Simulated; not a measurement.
# Ba3CuTa2O9, r2SCAN: a self-consistent calculation at fixed positions

Program: an electronic-structure code (development build), plane waves with its own PAW datasets. The cell is a known structure type with other elements put in, then strained and with its atoms displaced. It was generated, and needn't be a real material.

## Input

Lengths are in Å, energies in eV and positions fractional. Keys for the starting density, mixing and convergence are left out.

```yaml
crystal:
  lattice:
    - [5.86166, -0.01479, 0.091245]
    - [-2.943633, 4.861163, -0.065135]
    - [0.112168, -0.027698, 7.189671]
  atoms:
    - { symbol: Ba, position: [0.348639, 0.671362, 0.672905] }
    - { symbol: Ba, position: [0.676336, 0.331954, 0.336402] }
    - { symbol: Ba, position: [0.999451, 0.010435, 0.00126] }
    - { symbol: Cu, position: [0.991431, 0.989787, 0.501525] }
    - { symbol: Ta, position: [0.330817, 0.666638, 0.177399] }
    - { symbol: Ta, position: [0.661434, 0.330895, 0.812695] }
    - { symbol: O, position: [0.497931, 0.002395, 0.998803] }
    - { symbol: O, position: [0.018749, 0.49316, 0.004017] }
    - { symbol: O, position: [0.501473, 0.502305, 0.000173] }
    - { symbol: O, position: [0.170568, 0.344395, 0.31868] }
    - { symbol: O, position: [0.654362, 0.81925, 0.314297] }
    - { symbol: O, position: [0.181695, 0.842472, 0.324869] }
    - { symbol: O, position: [0.3526, 0.184947, 0.679921] }
    - { symbol: O, position: [0.844733, 0.672177, 0.669287] }
    - { symbol: O, position: [0.842393, 0.17729, 0.680384] }
kpoints:
  mp_grid: { grid: [4, 4, 3], shift: [0.5, 0.5, 0.0] }
magnetization:
  spin_polarized: false
scf:
  occupations: { method: fermi_dirac }
  lower_state_search: "off"
hamiltonian:
  pseudopotentials: { kind: paw }
  xc: r2scan
basis:
  ecutwfc: 500
```

## Result

- Free energy: -49550.5581 eV per cell, -3303.3705 eV per atom (its zero depends on the PAW datasets)
- Energy extrapolated to zero smearing: -49550.4655 eV per cell
- Valence electrons: 129
- k-points at the start of the run: 24
- Spin: not polarised

Electrons near each atom are the smooth valence density's integral over a sphere (radii in Å: Ba 1.40, Cu 1.40, Ta 1.40, O 0.95). The spheres may overlap, only waves up to 11 Å⁻¹ are summed, and the values aren't ionic charges.

| Atom | Electrons |
|---|---|
| Ba 1 | 7.39 |
| Ba 2 | 7.39 |
| Ba 3 | 7.42 |
| Cu 4 | 18.57 |
| Ta 5 | 12.10 |
| Ta 6 | 11.94 |
| O 7 | 5.78 |
| O 8 | 5.76 |
| O 9 | 5.77 |
| O 10 | 5.79 |
| O 11 | 5.77 |
| O 12 | 5.76 |
| O 13 | 5.80 |
| O 14 | 5.76 |
| O 15 | 5.77 |

Long-wave Fourier components of the smooth valence density, as its integral over the cell times exp(-iG·r), in electrons:

| h k l | d, Å | Re | Im |
|---|---|---|---|
| 0 0 1 | 7.187 | -6.21 | 0.25 |
| 1 -1 0 | 5.027 | 6.79 | 1.41 |
| 1 0 0 | 5.005 | 6.06 | 0.00 |
| 0 1 0 | 4.854 | 6.44 | 0.36 |
| 1 -1 1 | 4.180 | -4.78 | 2.98 |
| 1 0 1 | 4.152 | -32.9 | -2.65 |
| 1 0 -1 | 4.065 | -5.22 | -1.88 |
| 1 -1 -1 | 4.061 | -32.6 | 1.56 |
| 0 1 -1 | 4.037 | -32.6 | -1.45 |
| 0 1 1 | 4.008 | -4.37 | -1.08 |
| 0 0 2 | 3.593 | 1.53 | -1.35 |
| 1 -1 2 | 2.967 | 23.5 | -0.71 |
| 1 0 2 | 2.951 | 11.2 | -0.65 |
| 2 -1 0 | 2.930 | 23.2 | 2.57 |

This state isn't known to be the ground state.
